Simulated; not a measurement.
# RhF6O2, PBE: a self-consistent calculation at fixed positions

Program: an electronic-structure code (development build), plane waves with its own PAW datasets. The cell matches entry 4343836 of the Crystallography Open Database, at 1.045 times its volume per atom.

## Input

Lengths are in Å, energies in eV and positions fractional. Keys for the starting density, mixing and convergence are left out.

```yaml
crystal:
  lattice:
    - [4.983959, 0.0, 0.0]
    - [1.063974, 4.923585, 0.0]
    - [0.030278, 1.005346, 4.942316]
  atoms:
    - { symbol: Rh, position: [0.0, 0.0, 0.0] }
    - { symbol: F, position: [0.08929, 0.23128, 0.68493] }
    - { symbol: F, position: [0.91071, 0.76872, 0.31507] }
    - { symbol: O, position: [0.5379, 0.57518, 0.55197] }
    - { symbol: O, position: [0.4621, 0.42482, 0.44803] }
    - { symbol: F, position: [0.22848, 0.6859, 0.90448] }
    - { symbol: F, position: [0.77152, 0.3141, 0.09552] }
    - { symbol: F, position: [0.29551, 0.05159, 0.19543] }
    - { symbol: F, position: [0.70449, 0.94841, 0.80457] }
kpoints:
  mp_grid: { grid: [4, 4, 4], shift: [0.5, 0.0, 0.5] }
magnetization:
  spin_polarized: false
scf:
  occupations: { method: fermi_dirac, width: 0.0981 }
  lower_state_search: "off"
hamiltonian:
  pseudopotentials: { kind: paw }
  xc: pbe
basis:
  ecutwfc: 420
```

## Result

- Free energy: -12375.0339 eV per cell, -1375.0038 eV per atom (its zero depends on the PAW datasets)
- Energy extrapolated to zero smearing: -12374.8156 eV per cell
- Valence electrons: 71
- k-points at the start of the run: 32
- Spin: not polarised

Electrons near each atom are the smooth valence density's integral over a sphere (radii in Å: Rh 1.40, F 0.96, O 0.95). The spheres may overlap, only waves up to 11 Å⁻¹ are summed, and the values aren't ionic charges.

| Atom | Electrons |
|---|---|
| Rh 1 | 17.24 |
| F 2 | 6.63 |
| F 3 | 6.63 |
| O 4 | 6.05 |
| O 5 | 6.05 |
| F 6 | 6.63 |
| F 7 | 6.63 |
| F 8 | 6.64 |
| F 9 | 6.64 |

Long-wave Fourier components of the smooth valence density, as its integral over the cell times exp(-iG·r), in electrons:

| h k l | d, Å | Re | Im |
|---|---|---|---|
| 0 0 1 | 4.942 | 13.8 | 0.00 |
| 1 0 0 | 4.868 | 12.6 | 0.00 |
| 0 1 0 | 4.825 | 13.1 | 0.00 |
| 1 1 0 | 3.866 | 17.5 | 0.00 |
| 0 1 1 | 3.858 | 19.1 | 0.00 |
| 1 0 -1 | 3.534 | 15.1 | 0.00 |
| 1 0 1 | 3.406 | 16.7 | 0.00 |
| 1 1 1 | 3.258 | 11.8 | 0.00 |
| 0 1 -1 | 3.153 | 17.5 | 0.00 |
| 1 -1 0 | 3.110 | 15.4 | 0.00 |
| 1 1 -1 | 2.869 | 12.2 | 0.00 |
| 1 -1 -1 | 2.834 | 11.2 | 0.00 |
| 0 0 2 | 2.471 | 3.80 | 0.00 |
| 1 -1 1 | 2.468 | -25.5 | 0.00 |

This state isn't known to be the ground state.
